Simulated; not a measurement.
# Cm2O2, r2SCAN +U: a self-consistent calculation at fixed positions

Program: an electronic-structure code (development build), plane waves with its own PAW datasets. The cell matches entry 1528054 of the Crystallography Open Database, at 0.971 times its volume per atom.

## Input

Lengths are in Å, energies in eV and positions fractional. Keys for the starting density, mixing and convergence are left out.

```yaml
crystal:
  lattice:
    - [2.520378, 2.520378, 5.040756]
    - [-2.520378, 2.520378, 0.0]
    - [2.520378, 2.520378, 0.0]
  atoms:
    - { symbol: Cm, position: [0.0, 0.0, 0.0], spin: 7.0 }
    - { symbol: Cm, position: [0.5, 0.5, 0.0], spin: 7.0 }
    - { symbol: O, position: [0.0, 0.5, 0.5] }
    - { symbol: O, position: [0.5, 0.0, 0.5] }
kpoints:
  mp_grid: { grid: [4, 5, 6], shift: [0.5, 0.0, 0.5] }
magnetization:
  spin_polarized: true
scf:
  occupations: { method: fermi_dirac }
  lower_state_search: full
hamiltonian:
  pseudopotentials: { kind: paw }
  xc: r2scan
  hubbard: { projectors: atomic, sites: [{ species: Cm, l: f, u_eff: 7.37 }] }
basis:
  ecutwfc: 500
```

## Result

- Free energy: -33540.2658 eV per cell, -8385.0665 eV per atom (its zero depends on the PAW datasets)
- Energy extrapolated to zero smearing: -33540.2415 eV per cell
- Valence electrons: 48
- k-points at the start of the run: 60 (the crystal's symmetry wasn't imposed)
- Spin: collinear
- Total spin moment of the cell: about 0.0 μB

Electrons near each atom are the smooth valence density's integral over a sphere (radii in Å: Cm 1.40, O 0.95). The spheres may overlap, only waves up to 11 Å⁻¹ are summed, and the values aren't ionic charges. The spin moments are the program's own, from other spheres that don't overlap.

| Atom | Electrons | Spin moment, μB |
|---|---|---|
| Cm 1 | 15.42 | -6.70 |
| Cm 2 | 15.42 | 6.70 |
| O 3 | 5.69 | 0.02 |
| O 4 | 5.69 | -0.02 |

Long-wave Fourier components of the smooth valence density, as its integral over the cell times exp(-iG·r), in electrons:

| h k l | d, Å | Re | Im |
|---|---|---|---|
| 0 0 1 | 2.910 | 9.70 | 0.00 |
| 1 1 0 | 2.910 | 9.70 | 0.00 |
| 1 -1 0 | 2.910 | 9.70 | 0.00 |
| 2 0 1 | 2.910 | 9.70 | 0.00 |
| 1 1 1 | 2.520 | 23.6 | 0.00 |
| 1 -1 1 | 2.520 | 23.6 | 0.00 |
| 2 0 0 | 2.520 | 23.5 | 0.00 |
| 0 2 0 | 1.782 | 13.6 | 0.00 |
| 1 1 -1 | 1.782 | 13.6 | 0.00 |
| 1 -1 -1 | 1.782 | 13.6 | 0.00 |
| 2 0 2 | 1.782 | 13.6 | 0.00 |
| 3 1 1 | 1.782 | 13.6 | 0.00 |
| 3 -1 1 | 1.782 | 13.6 | 0.00 |
| 0 2 1 | 1.520 | 2.06 | 0.00 |

This state isn't known to be the ground state. An open f shell has many self-consistent states, and a run often ends in a higher one.
